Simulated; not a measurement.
# AuW, a composed functional: a self-consistent calculation at fixed positions

Program: an electronic-structure code (development build), plane waves with its own PAW datasets. The cell is a known structure type with other elements put in, at an estimated volume. It was generated, and needn't be a real material.

## Input

Lengths are in Å, energies in eV and positions fractional. Keys for the starting density, mixing and convergence are left out.

```yaml
crystal:
  lattice:
    - [3.32729327, 0.0, 0.0]
    - [0.0, 3.32729327, 0.0]
    - [0.0, 0.0, 3.32729327]
  atoms:
    - { symbol: Au, position: [0.0, 0.0, 0.0] }
    - { symbol: W, position: [0.5, 0.5, 0.5] }
kpoints:
  mp_grid: { grid: [5, 5, 5], shift: [0.5, 0.5, 0.5] }
magnetization:
  spin_polarized: false
scf:
  occupations: { method: fermi_dirac, width: 0.0523 }
  lower_state_search: "off"
hamiltonian:
  pseudopotentials: { kind: paw }
  xc: { exchange: r2scan, correlation: pbe }
basis:
  ecutwfc: 500
```

## Result

- Free energy: -23554.7732 eV per cell, -11777.3866 eV per atom (its zero depends on the PAW datasets)
- Energy extrapolated to zero smearing: -23554.7688 eV per cell
- Valence electrons: 33
- k-points at the start of the run: 10
- Spin: not polarised

Electrons near each atom are the smooth valence density's integral over a sphere (radii in Å: Au 1.40, W 1.40). The spheres may overlap, only waves up to 11 Å⁻¹ are summed, and the values aren't ionic charges.

| Atom | Electrons |
|---|---|
| Au 1 | 18.00 |
| W 2 | 12.02 |

Long-wave Fourier components of the smooth valence density, as its integral over the cell times exp(-iG·r), in electrons:

| h k l | d, Å | Re | Im |
|---|---|---|---|
| 0 0 1 | 3.327 | 4.65 | 0.00 |
| 0 1 0 | 3.327 | 4.65 | 0.00 |
| 1 0 0 | 3.327 | 4.65 | 0.00 |
| 0 1 1 | 2.353 | 14.1 | 0.00 |
| 0 1 -1 | 2.353 | 14.1 | 0.00 |
| 1 0 1 | 2.353 | 14.1 | 0.00 |
| 1 0 -1 | 2.353 | 14.1 | 0.00 |
| 1 1 0 | 2.353 | 14.1 | 0.00 |
| 1 -1 0 | 2.353 | 14.1 | 0.00 |
| 1 1 1 | 1.921 | 2.98 | 0.00 |
| 1 1 -1 | 1.921 | 2.98 | 0.00 |
| 1 -1 1 | 1.921 | 2.98 | 0.00 |
| 1 -1 -1 | 1.921 | 2.98 | 0.00 |
| 0 0 2 | 1.664 | 7.60 | 0.00 |

This state isn't known to be the ground state.
